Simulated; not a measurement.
# Rh3Sc, PBE: a self-consistent calculation at fixed positions

Program: an electronic-structure code (development build), plane waves with its own PAW datasets. The cell matches entry 1523573 of the Crystallography Open Database, at 1.041 times its volume per atom.

## Input

Lengths are in Å, energies in eV and positions fractional. Keys for the starting density, mixing and convergence are left out.

```yaml
crystal:
  lattice:
    - [3.961439, 0.0, 0.0]
    - [0.0, 3.961439, 0.0]
    - [0.0, 0.0, 3.961439]
  atoms:
    - { symbol: Rh, position: [0.0, 0.5, 0.5] }
    - { symbol: Rh, position: [0.5, 0.0, 0.5] }
    - { symbol: Rh, position: [0.5, 0.5, 0.0] }
    - { symbol: Sc, position: [0.0, 0.0, 0.0] }
kpoints:
  mp_grid: { grid: [5, 5, 5], shift: [0.0, 0.0, 0.0] }
magnetization:
  spin_polarized: false
scf:
  occupations: { method: fermi_dirac }
  lower_state_search: "off"
hamiltonian:
  pseudopotentials: { kind: paw }
  xc: pbe
basis:
  ecutwfc: 420
```

## Result

- Free energy: -21346.9048 eV per cell, -5336.7262 eV per atom (its zero depends on the PAW datasets)
- Energy extrapolated to zero smearing: -21346.8396 eV per cell
- Valence electrons: 62
- k-points at the start of the run: 10
- Spin: not polarised

Electrons near each atom are the smooth valence density's integral over a sphere (radii in Å: Rh 1.40, Sc 1.40). The spheres may overlap, only waves up to 11 Å⁻¹ are summed, and the values aren't ionic charges.

| Atom | Electrons |
|---|---|
| Rh 1 | 16.27 |
| Rh 2 | 16.27 |
| Rh 3 | 16.27 |
| Sc 4 | 9.80 |

Long-wave Fourier components of the smooth valence density, as its integral over the cell times exp(-iG·r), in electrons:

| h k l | d, Å | Re | Im |
|---|---|---|---|
| 0 0 1 | 3.961 | -5.14 | 0.00 |
| 0 1 0 | 3.961 | -5.14 | 0.00 |
| 1 0 0 | 3.961 | -5.14 | 0.00 |
| 0 1 1 | 2.801 | -4.12 | 0.00 |
| 0 1 -1 | 2.801 | -4.12 | 0.00 |
| 1 0 1 | 2.801 | -4.12 | 0.00 |
| 1 0 -1 | 2.801 | -4.12 | 0.00 |
| 1 1 0 | 2.801 | -4.12 | 0.00 |
| 1 -1 0 | 2.801 | -4.12 | 0.00 |
| 1 1 1 | 2.287 | 28.9 | 0.00 |
| 1 1 -1 | 2.287 | 28.9 | 0.00 |
| 1 -1 1 | 2.287 | 28.9 | 0.00 |
| 1 -1 -1 | 2.287 | 28.9 | 0.00 |
| 0 0 2 | 1.981 | 23.7 | 0.00 |

This state isn't known to be the ground state.
